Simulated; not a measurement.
# Cr2F9Ca2, r2SCAN: a self-consistent calculation at fixed positions

Program: an electronic-structure code (development build), plane waves with its own PAW datasets. The cell is a crystal's, with a point defect. It was generated, and needn't be a real material.

## Input

Lengths are in Å, energies in eV and positions fractional. Keys for the starting density, mixing and convergence are left out.

```yaml
crystal:
  lattice:
    - [4.574229, 3.26731, -0.002001]
    - [4.592321, -3.292483, 0.046246]
    - [3.310125, 0.041355, -6.694314]
  atoms:
    - { symbol: Cr, position: [0.030391, 0.968082, 0.997262] }
    - { symbol: Cr, position: [0.061935, 0.950953, 0.50418] }
    - { symbol: F, position: [0.735243, 0.757725, 0.107742] }
    - { symbol: F, position: [0.205302, 0.199289, 0.413631] }
    - { symbol: F, position: [0.193604, 0.244013, 0.898372] }
    - { symbol: F, position: [0.802068, 0.703553, 0.630077] }
    - { symbol: Ca, position: [0.532991, 0.455746, 0.761778] }
    - { symbol: Ca, position: [0.471031, 0.540614, 0.261141] }
    - { symbol: F, position: [0.686534, 0.314278, 0.063589] }
    - { symbol: F, position: [0.726879, 0.303258, 0.478997] }
    - { symbol: F, position: [0.322258, 0.655872, 0.005372] }
    - { symbol: F, position: [0.298162, 0.706412, 0.485352] }
    - { symbol: F, position: [0.04579, 0.971973, 0.282653] }
kpoints:
  mp_grid: { grid: [4, 4, 3], shift: [0.5, 0.0, 0.5] }
magnetization:
  spin_polarized: false
scf:
  occupations: { method: fermi_dirac }
  lower_state_search: "off"
hamiltonian:
  pseudopotentials: { kind: paw }
  xc: r2scan
basis:
  ecutwfc: 500
```

## Result

- Free energy: -17703.9576 eV per cell, -1361.8429 eV per atom (its zero depends on the PAW datasets)
- Energy extrapolated to zero smearing: -17703.7439 eV per cell
- Valence electrons: 111
- k-points at the start of the run: 24
- Spin: not polarised

Electrons near each atom are the smooth valence density's integral over a sphere (radii in Å: Cr 1.40, F 0.96, Ca 1.40). The spheres may overlap, only waves up to 11 Å⁻¹ are summed, and the values aren't ionic charges.

| Atom | Electrons |
|---|---|
| Cr 1 | 13.27 |
| Cr 2 | 16.30 |
| F 3 | 6.75 |
| F 4 | 6.82 |
| F 5 | 6.75 |
| F 6 | 6.73 |
| Ca 7 | 8.49 |
| Ca 8 | 9.00 |
| F 9 | 6.74 |
| F 10 | 6.73 |
| F 11 | 6.78 |
| F 12 | 6.99 |
| F 13 | 6.86 |

Long-wave Fourier components of the smooth valence density, as its integral over the cell times exp(-iG·r), in electrons:

| h k l | d, Å | Re | Im |
|---|---|---|---|
| 0 0 1 | 6.710 | -1.33 | -9.22 |
| 0 1 0 | 5.160 | 4.64 | 6.35 |
| 1 0 0 | 5.102 | 10.7 | -7.20 |
| 1 0 1 | 4.764 | -6.65 | 1.66 |
| 0 1 1 | 4.737 | -0.46 | -7.46 |
| 1 1 1 | 4.499 | -4.99 | -7.17 |
| 1 1 0 | 4.118 | 42.9 | -7.99 |
| 0 1 -1 | 3.652 | -5.22 | 5.15 |
| 1 0 -1 | 3.599 | -2.39 | 4.53 |
| 1 1 2 | 3.445 | 24.4 | 1.27 |
| 0 0 2 | 3.355 | 28.7 | 1.07 |
| 1 -1 0 | 3.280 | 37.2 | -12.5 |
| 1 0 2 | 3.259 | 44.1 | -5.05 |
| 0 1 2 | 3.228 | 35.6 | 6.62 |

This state isn't known to be the ground state.
